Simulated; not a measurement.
# Zn5La, HSE06: a self-consistent calculation at fixed positions

Program: an electronic-structure code (development build), plane waves with its own PAW datasets. The cell is a known structure type with other elements put in, at an estimated volume. It was generated, and needn't be a real material.

## Input

Lengths are in Å, energies in eV and positions fractional. Keys for the starting density, mixing and convergence are left out.

```yaml
crystal:
  lattice:
    - [2.739727, 4.745346, 0.0]
    - [-2.739727, 4.745346, 0.0]
    - [0.0, 0.0, 4.349701]
  atoms:
    - { symbol: Zn, position: [0.3333, 0.3334, 0.0] }
    - { symbol: Zn, position: [0.6666, 0.6667, 0.0] }
    - { symbol: La, position: [0.0, 0.0, 0.0] }
    - { symbol: Zn, position: [0.5, 0.5, 0.5] }
    - { symbol: Zn, position: [0.5, 0.0, 0.5] }
    - { symbol: Zn, position: [0.0, 0.5, 0.5] }
kpoints:
  mp_grid: { grid: [2, 2, 3], shift: [0, 0, 0] }
magnetization:
  spin_polarized: false
scf:
  occupations: { method: fermi_dirac, width: 0.0463 }
hamiltonian:
  pseudopotentials: { kind: paw }
  xc: hse06
basis:
  ecutwfc: 420
```

## Result

The hybrid ran on the mesh above. Its free energy and density were then corrected to a 4×4×4 mesh, by adding the change that a PBE run showed between the two meshes.

- Free energy: -22851.3090 eV per cell, -3808.5515 eV per atom (its zero depends on the PAW datasets)
- Valence electrons: 71
- k-points at the start of the run: 6
- Spin: not polarised

Electrons near each atom are the smooth valence density's integral over a sphere (radii in Å: Zn 1.40, La 1.40). The spheres may overlap, only waves up to 11 Å⁻¹ are summed, and the values aren't ionic charges.

| Atom | Electrons |
|---|---|
| Zn 1 | 11.40 |
| Zn 2 | 11.40 |
| La 3 | 8.17 |
| Zn 4 | 11.32 |
| Zn 5 | 11.32 |
| Zn 6 | 11.32 |

Long-wave Fourier components of the smooth valence density, as its integral over the cell times exp(-iG·r), in electrons:

| h k l | d, Å | Re | Im |
|---|---|---|---|
| 0 1 0 | 4.745 | -13.5 | 0.00 |
| 1 0 0 | 4.745 | -13.5 | 0.00 |
| 1 1 0 | 4.745 | -13.5 | 0.00 |
| 0 0 1 | 4.350 | -3.62 | 0.00 |
| 0 1 1 | 3.207 | 4.33 | 0.00 |
| 0 1 -1 | 3.207 | 4.33 | 0.00 |
| 1 0 1 | 3.207 | 4.33 | 0.00 |
| 1 0 -1 | 3.207 | 4.33 | 0.00 |
| 1 1 1 | 3.207 | 4.34 | 0.00 |
| 1 1 -1 | 3.207 | 4.34 | 0.00 |
| 1 -1 0 | 2.740 | 11.3 | 0.01 |
| 1 2 0 | 2.740 | 11.3 | -0.01 |
| 2 1 0 | 2.740 | 11.3 | 0.01 |
| 0 2 0 | 2.373 | 17.0 | 0.00 |

This state isn't known to be the ground state.
